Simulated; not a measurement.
# ThAs, PBE: a self-consistent calculation at fixed positions

Program: an electronic-structure code (development build), plane waves with its own PAW datasets. The cell is a known structure type with other elements put in, at an estimated volume. It was generated, and needn't be a real material.

## Input

Lengths are in Å, energies in eV and positions fractional. Keys for the starting density, mixing and convergence are left out.

```yaml
crystal:
  lattice:
    - [0.0, 2.994482, 2.994482]
    - [2.994482, 0.0, 2.994482]
    - [2.994482, 2.994482, 0.0]
  atoms:
    - { symbol: Th, position: [0.5, 0.5, 0.5] }
    - { symbol: As, position: [0.0, 0.0, 0.0] }
kpoints:
  mp_grid: { grid: [5, 5, 5], shift: [0.0, 0.0, 0.0] }
magnetization:
  spin_polarized: false
scf:
  occupations: { method: fermi_dirac }
  lower_state_search: "off"
hamiltonian:
  pseudopotentials: { kind: paw }
  xc: pbe
basis:
  ecutwfc: 420
```

## Result

- Free energy: -18092.6374 eV per cell, -9046.3187 eV per atom (its zero depends on the PAW datasets)
- Energy extrapolated to zero smearing: -18092.6165 eV per cell
- Valence electrons: 27
- k-points at the start of the run: 10
- Spin: not polarised

Electrons near each atom are the smooth valence density's integral over a sphere (radii in Å: Th 1.40, As 1.40). The spheres may overlap, only waves up to 11 Å⁻¹ are summed, and the values aren't ionic charges.

| Atom | Electrons |
|---|---|
| Th 1 | 8.53 |
| As 2 | 14.35 |

Long-wave Fourier components of the smooth valence density, as its integral over the cell times exp(-iG·r), in electrons:

| h k l | d, Å | Re | Im |
|---|---|---|---|
| 0 0 1 | 3.458 | 6.13 | 0.00 |
| 0 1 0 | 3.458 | 6.13 | 0.00 |
| 1 0 0 | 3.458 | 6.13 | 0.00 |
| 1 1 1 | 3.458 | 6.13 | 0.00 |
| 0 1 1 | 2.994 | 13.8 | 0.00 |
| 1 0 1 | 2.994 | 13.8 | 0.00 |
| 1 1 0 | 2.994 | 13.8 | 0.00 |
| 0 1 -1 | 2.117 | 8.93 | 0.00 |
| 1 0 -1 | 2.117 | 8.93 | 0.00 |
| 1 1 2 | 2.117 | 8.93 | 0.00 |
| 1 2 1 | 2.117 | 8.93 | 0.00 |
| 1 -1 0 | 2.117 | 8.93 | 0.00 |
| 2 1 1 | 2.117 | 8.93 | 0.00 |
| 0 1 2 | 1.806 | 5.79 | 0.00 |

This state isn't known to be the ground state.
